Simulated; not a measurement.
# Tl2As4In2P, a composed functional: a self-consistent calculation at fixed positions

Program: an electronic-structure code (development build), plane waves with its own PAW datasets. The cell is a crystal's, with a point defect. It was generated, and needn't be a real material.

## Input

Lengths are in Å, energies in eV and positions fractional. Keys for the starting density, mixing and convergence are left out.

```yaml
crystal:
  lattice:
    - [-3.815105, 3.801551, 3.397124]
    - [3.848965, -3.753044, 3.379843]
    - [4.111778, 4.049717, -3.339892]
  atoms:
    - { symbol: Tl, position: [0.237344, 0.229279, 0.965728] }
    - { symbol: Tl, position: [0.713564, 0.738573, 0.979931] }
    - { symbol: As, position: [0.710842, 0.201588, 0.890188] }
    - { symbol: As, position: [0.158814, 0.305625, 0.498933] }
    - { symbol: As, position: [0.364462, 0.868088, 0.155006] }
    - { symbol: As, position: [0.836697, 0.677376, 0.498738] }
    - { symbol: In, position: [0.767937, 0.238073, 0.483] }
    - { symbol: In, position: [0.252913, 0.739395, 0.525596] }
    - { symbol: P, position: [0.227699, 0.591735, 0.804458] }
kpoints:
  mp_grid: { grid: [4, 4, 3], shift: [0.5, 0.5, 0.0] }
magnetization:
  spin_polarized: false
scf:
  occupations: { method: gaussian, width: 0.224 }
  lower_state_search: "off"
hamiltonian:
  pseudopotentials: { kind: paw }
  xc: { exchange: { rpbe: 0.48, slater: 0.52 }, correlation: pbe }
basis:
  ecutwfc: 420
```

## Result

- Free energy: -53409.0950 eV per cell, -5934.3439 eV per atom (its zero depends on the PAW datasets)
- Energy extrapolated to zero smearing: -53409.0450 eV per cell
- Valence electrons: 117
- k-points at the start of the run: 24
- Spin: not polarised

Electrons near each atom are the smooth valence density's integral over a sphere (radii in Å: Tl 1.40, As 1.40, In 1.40, P 1.39). The spheres may overlap, only waves up to 11 Å⁻¹ are summed, and the values aren't ionic charges.

| Atom | Electrons |
|---|---|
| Tl 1 | 11.23 |
| Tl 2 | 11.26 |
| As 3 | 13.74 |
| As 4 | 14.45 |
| As 5 | 14.15 |
| As 6 | 13.96 |
| In 7 | 11.85 |
| In 8 | 11.80 |
| P 9 | 5.22 |

Long-wave Fourier components of the smooth valence density, as its integral over the cell times exp(-iG·r), in electrons:

| h k l | d, Å | Re | Im |
|---|---|---|---|
| 0 0 1 | 5.799 | -8.19 | 5.08 |
| 1 -1 0 | 5.380 | -13.9 | 6.49 |
| 0 1 0 | 5.179 | 0.17 | -1.31 |
| 1 0 0 | 5.161 | 2.05 | -0.71 |
| 1 0 -1 | 5.132 | -14.1 | -2.37 |
| 0 1 -1 | 5.090 | 5.44 | 4.63 |
| 1 -1 -1 | 3.972 | 8.37 | -2.85 |
| 1 -1 1 | 3.917 | 3.01 | 2.90 |
| 1 1 -1 | 3.388 | 12.0 | -7.30 |
| 0 1 1 | 3.237 | 24.8 | -7.74 |
| 1 0 1 | 3.217 | -27.0 | 6.59 |
| 1 0 -2 | 3.197 | 31.6 | 2.62 |
| 0 1 -2 | 3.172 | -29.9 | -1.70 |
| 1 -2 0 | 3.070 | -27.7 | -0.70 |

This state isn't known to be the ground state.
